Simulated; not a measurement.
# O3SmCr, B3LYP: a self-consistent calculation at fixed positions

Program: an electronic-structure code (development build), plane waves with its own PAW datasets. The cell is a known structure type with other elements put in, at an estimated volume. It was generated, and needn't be a real material.

## Input

Lengths are in Å, energies in eV and positions fractional. Keys for the starting density, mixing and convergence are left out.

```yaml
crystal:
  lattice:
    - [3.830667, 0.0, 0.0]
    - [0.0, 3.830667, 0.0]
    - [0.0, 0.0, 3.830667]
  atoms:
    - { symbol: O, position: [0.5, 0.5, 0.0] }
    - { symbol: O, position: [0.0, 0.5, 0.5] }
    - { symbol: O, position: [0.5, 0.0, 0.5] }
    - { symbol: Sm, position: [0.0, 0.0, 0.0] }
    - { symbol: Cr, position: [0.5, 0.5, 0.5] }
kpoints:
  mp_grid: { grid: [3, 3, 3], shift: [0, 0, 0] }
magnetization:
  spin_polarized: false
scf:
  occupations: { method: fermi_dirac }
hamiltonian:
  pseudopotentials: { kind: paw }
  xc: b3lyp
basis:
  ecutwfc: 420
```

## Result

The hybrid ran on the mesh above. Its free energy and density were then corrected to a 5×5×5 mesh, by adding the change that a BLYP run showed between the two meshes.

- Free energy: -13348.6947 eV per cell, -2669.7389 eV per atom (its zero depends on the PAW datasets)
- Valence electrons: 48
- Spin: not polarised

Electrons near each atom are the smooth valence density's integral over a sphere (radii in Å: O 0.95, Sm 1.40, Cr 1.40). The spheres may overlap, only waves up to 11 Å⁻¹ are summed, and the values aren't ionic charges.

| Atom | Electrons |
|---|---|
| O 1 | 5.79 |
| O 2 | 5.78 |
| O 3 | 5.78 |
| Sm 4 | 13.61 |
| Cr 5 | 14.70 |

Long-wave Fourier components of the smooth valence density, as its integral over the cell times exp(-iG·r), in electrons:

| h k l | d, Å | Re | Im |
|---|---|---|---|
| 0 0 1 | 3.831 | -4.97 | 0.00 |
| 0 1 0 | 3.831 | -5.12 | 0.00 |
| 1 0 0 | 3.831 | -5.12 | 0.00 |
| 0 1 1 | 2.709 | 12.2 | 0.00 |
| 0 1 -1 | 2.709 | 12.2 | 0.00 |
| 1 0 1 | 2.709 | 12.2 | 0.00 |
| 1 0 -1 | 2.709 | 12.2 | 0.00 |
| 1 1 0 | 2.709 | 12.4 | 0.00 |
| 1 -1 0 | 2.709 | 12.1 | 0.00 |
| 1 1 1 | 2.212 | 9.20 | 0.00 |
| 1 1 -1 | 2.212 | 9.20 | 0.00 |
| 1 -1 1 | 2.212 | 9.31 | 0.00 |
| 1 -1 -1 | 2.212 | 9.31 | 0.00 |
| 0 0 2 | 1.915 | 19.4 | 0.00 |

A later search on this cell and these settings reached a lower state, so the state above isn't the ground state.
